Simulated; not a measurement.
# Br6Pr2, revPBE: a self-consistent calculation at fixed positions

Program: an electronic-structure code (development build), plane waves with its own PAW datasets. The cell is a crystal's, with a point defect. It was generated, and needn't be a real material.

## Input

Lengths are in Å, energies in eV and positions fractional. Keys for the starting density, mixing and convergence are left out.

```yaml
crystal:
  lattice:
    - [3.907172, 6.649804, 0.027485]
    - [-3.915405, 6.654558, 0.046527]
    - [-0.010612, 0.023814, 4.499055]
  atoms:
    - { symbol: Br, position: [0.277185, 0.098836, 0.248073] }
    - { symbol: Br, position: [0.924443, 0.386818, 0.730255] }
    - { symbol: Br, position: [0.60592, 0.297069, 0.254004] }
    - { symbol: Br, position: [0.688858, 0.932677, 0.714905] }
    - { symbol: Pr, position: [0.098486, 0.62508, 0.239147] }
    - { symbol: Br, position: [0.393244, 0.72022, 0.750281] }
    - { symbol: Pr, position: [0.650882, 0.663816, 0.250645] }
    - { symbol: Br, position: [0.339531, 0.343337, 0.742675] }
kpoints:
  mp_grid: { grid: [3, 3, 4], shift: [0.5, 0.0, 0.0] }
magnetization:
  spin_polarized: false
scf:
  occupations: { method: methfessel_paxton, width: 0.0223 }
  lower_state_search: "off"
hamiltonian:
  pseudopotentials: { kind: paw }
  xc: revpbe
basis:
  ecutwfc: 420
```

## Result

- Free energy: -30615.8234 eV per cell, -3826.9779 eV per atom (its zero depends on the PAW datasets)
- Energy extrapolated to zero smearing: -30615.8228 eV per cell
- Valence electrons: 68
- k-points at the start of the run: 19
- Spin: not polarised

Electrons near each atom are the smooth valence density's integral over a sphere (radii in Å: Br 1.40, Pr 1.40). The spheres may overlap, only waves up to 11 Å⁻¹ are summed, and the values aren't ionic charges.

| Atom | Electrons |
|---|---|
| Br 1 | 6.06 |
| Br 2 | 6.05 |
| Br 3 | 6.07 |
| Br 4 | 6.06 |
| Pr 5 | 10.31 |
| Br 6 | 6.15 |
| Pr 7 | 10.37 |
| Br 8 | 6.10 |

Long-wave Fourier components of the smooth valence density, as its integral over the cell times exp(-iG·r), in electrons:

| h k l | d, Å | Re | Im |
|---|---|---|---|
| 0 1 0 | 6.747 | -13.2 | 6.64 |
| 1 0 0 | 6.740 | -8.07 | -0.17 |
| 1 1 0 | 6.652 | -9.73 | -0.11 |
| 0 0 1 | 4.499 | -1.37 | -7.46 |
| 1 -1 0 | 3.911 | -1.11 | 0.57 |
| 1 2 0 | 3.860 | 1.14 | -1.95 |
| 2 1 0 | 3.856 | 2.68 | 3.68 |
| 0 1 1 | 3.760 | 4.84 | 4.81 |
| 1 1 1 | 3.745 | 0.57 | 0.92 |
| 1 0 1 | 3.744 | 1.11 | -2.28 |
| 1 0 -1 | 3.739 | -0.22 | -0.39 |
| 0 1 -1 | 3.727 | -5.97 | -3.80 |
| 1 1 -1 | 3.708 | 0.85 | -0.69 |
| 0 2 0 | 3.373 | -6.28 | -5.74 |

This state isn't known to be the ground state.
